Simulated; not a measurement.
# O2Sb4N4Mn4, PBE +U: a self-consistent calculation at fixed positions

Program: an electronic-structure code (development build), plane waves with its own PAW datasets. The cell is a known structure type with other elements put in, at an estimated volume. It was generated, and needn't be a real material.

## Input

Lengths are in Å, energies in eV and positions fractional. Keys for the starting density, mixing and convergence are left out.

```yaml
crystal:
  lattice:
    - [4.06741559, 0.0, 0.0]
    - [-2.03370779, 3.52248478, 0.0]
    - [0.0, 0.0, 17.305945]
  atoms:
    - { symbol: O, position: [0.3333, 0.6667, 0.75], spin: 0.0 }
    - { symbol: O, position: [0.6666, 0.3333, 0.25], spin: 0.0 }
    - { symbol: Sb, position: [0.3333, 0.6667, 0.3873], spin: 0.0 }
    - { symbol: Sb, position: [0.6666, 0.3333, 0.8873], spin: 0.0 }
    - { symbol: Sb, position: [0.3333, 0.6667, 0.1127], spin: 0.0 }
    - { symbol: Sb, position: [0.6667, 0.3334, 0.6127], spin: 0.0 }
    - { symbol: "N", position: [0.0, 0.0, 0.25], spin: 0.0 }
    - { symbol: "N", position: [0.0, 0.0, 0.75], spin: 0.0 }
    - { symbol: "N", position: [0.0, 0.0, 0.0], spin: 0.0 }
    - { symbol: "N", position: [0.0, 0.0, 0.5], spin: 0.0 }
    - { symbol: Mn, position: [0.3333, 0.6667, 0.6495], spin: 4.5 }
    - { symbol: Mn, position: [0.6666, 0.3333, 0.1495], spin: -4.5 }
    - { symbol: Mn, position: [0.3333, 0.6667, 0.8505], spin: 4.5 }
    - { symbol: Mn, position: [0.6667, 0.3334, 0.3505], spin: -4.5 }
kpoints:
  mp_grid: { grid: [5, 5, 1], shift: [0.0, 0.0, 0.5] }
magnetization:
  spin_polarized: true
scf:
  occupations: { method: cold, width: 0.077 }
hamiltonian:
  pseudopotentials: { kind: paw }
  xc: pbe
  hubbard:
    projectors: all-electron-ortho-atomic
    sites: [{ species: Mn, l: d, u_eff: 2.94 }]
basis:
  ecutwfc: 420
```

## Result

- Free energy: -44171.7374 eV per cell, -3155.1241 eV per atom (its zero depends on the PAW datasets)
- Energy extrapolated to zero smearing: -44171.7352 eV per cell
- Valence electrons: 152
- k-points at the start of the run: 13
- Spin: collinear
- Total spin moment of the cell: about 0.0 μB

Electrons near each atom are the smooth valence density's integral over a sphere (radii in Å: O 0.95, Sb 1.40, N 1.02, Mn 1.40). The spheres may overlap, only waves up to 11 Å⁻¹ are summed, and the values aren't ionic charges. The spin moments are the program's own, from other spheres that don't overlap.

| Atom | Electrons | Spin moment, μB |
|---|---|---|
| O 1 | 5.77 | -0.27 |
| O 2 | 5.77 | 0.27 |
| Sb 3 | 13.27 | 0.21 |
| Sb 4 | 13.27 | -0.21 |
| Sb 5 | 13.25 | -0.21 |
| Sb 6 | 13.25 | 0.21 |
| N 7 | 4.21 | 1.76 |
| N 8 | 4.21 | -1.76 |
| N 9 | 4.18 | 1.73 |
| N 10 | 4.18 | -1.73 |
| Mn 11 | 15.15 | -2.94 |
| Mn 12 | 15.15 | 2.94 |
| Mn 13 | 15.14 | 2.87 |
| Mn 14 | 15.14 | -2.87 |

Long-wave Fourier components of the smooth valence density, as its integral over the cell times exp(-iG·r), in electrons:

| h k l | d, Å | Re | Im |
|---|---|---|---|
| 0 0 2 | 8.653 | -20.2 | 0.02 |
| 0 0 4 | 4.327 | -56.2 | 0.00 |
| 1 0 0 | 3.522 | -32.5 | -0.01 |
| 1 -1 0 | 3.522 | -32.5 | -0.01 |
| 0 1 0 | 3.522 | -32.5 | 0.01 |
| 1 0 1 | 3.452 | 17.4 | 0.02 |
| 1 0 -1 | 3.452 | -17.4 | 0.01 |
| 1 -1 1 | 3.452 | -17.4 | -0.03 |
| 1 -1 -1 | 3.452 | 17.4 | -0.02 |
| 0 1 1 | 3.452 | -17.4 | -0.02 |
| 0 1 -1 | 3.452 | 17.4 | -0.03 |
| 1 0 2 | 3.263 | 8.30 | 0.02 |
| 1 0 -2 | 3.263 | 8.30 | -0.01 |
| 1 -1 2 | 3.263 | 8.30 | 0.02 |

This state isn't known to be the ground state.
